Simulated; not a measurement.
# AuNi3N, a composed functional: a self-consistent calculation at fixed positions

Program: an electronic-structure code (development build), plane waves with its own PAW datasets. The cell is a known structure type with other elements put in, then strained and with its atoms displaced. It was generated, and needn't be a real material.

## Input

Lengths are in Å, energies in eV and positions fractional. Keys for the starting density, mixing and convergence are left out.

```yaml
crystal:
  lattice:
    - [3.7467, 0.008569, 0.000723]
    - [0.008569, 3.734043, -0.015839]
    - [0.000723, -0.015839, 3.743788]
  atoms:
    - { symbol: Au, position: [0.967107, 0.003008, 0.053561] }
    - { symbol: Ni, position: [6.8e-05, 0.478758, 0.489] }
    - { symbol: Ni, position: [0.526182, 0.969315, 0.512361] }
    - { symbol: Ni, position: [0.480135, 0.505149, 0.984669] }
    - { symbol: "N", position: [0.510439, 0.46069, 0.514926] }
kpoints:
  mp_grid: { grid: [5, 5, 5], shift: [0.0, 0.0, 0.5] }
magnetization:
  spin_polarized: false
scf:
  occupations: { method: fermi_dirac }
  lower_state_search: "off"
hamiltonian:
  pseudopotentials: { kind: paw }
  xc: { exchange: r2scan, correlation: pbesol }
basis:
  ecutwfc: 500
```

## Result

- Free energy: -31112.5518 eV per cell, -6222.5104 eV per atom (its zero depends on the PAW datasets)
- Energy extrapolated to zero smearing: -31112.4820 eV per cell
- Valence electrons: 78
- k-points at the start of the run: 63
- Spin: not polarised

Electrons near each atom are the smooth valence density's integral over a sphere (radii in Å: Au 1.40, Ni 1.38, N 1.02). The spheres may overlap, only waves up to 11 Å⁻¹ are summed, and the values aren't ionic charges.

| Atom | Electrons |
|---|---|
| Au 1 | 18.21 |
| Ni 2 | 18.48 |
| Ni 3 | 18.53 |
| Ni 4 | 18.46 |
| N 5 | 5.30 |

Long-wave Fourier components of the smooth valence density, as its integral over the cell times exp(-iG·r), in electrons:

| h k l | d, Å | Re | Im |
|---|---|---|---|
| 1 0 0 | 3.747 | -4.86 | 3.68 |
| 0 0 1 | 3.744 | -5.65 | -2.64 |
| 0 1 0 | 3.734 | -4.92 | 0.16 |
| 0 1 -1 | 2.655 | 0.45 | 3.35 |
| 1 1 0 | 2.651 | 0.41 | 1.62 |
| 1 0 1 | 2.649 | 0.42 | -8.61 |
| 1 0 -1 | 2.648 | -0.94 | 4.90 |
| 1 -1 0 | 2.639 | 0.91 | 9.57 |
| 0 1 1 | 2.633 | -0.30 | -2.87 |
| 1 1 -1 | 2.169 | 38.2 | 5.21 |
| 1 -1 1 | 2.163 | 37.9 | -2.55 |
| 1 1 1 | 2.158 | 38.6 | 2.41 |
| 1 -1 -1 | 2.151 | 37.2 | 0.09 |
| 2 0 0 | 1.873 | 36.6 | 1.52 |

This state isn't known to be the ground state.
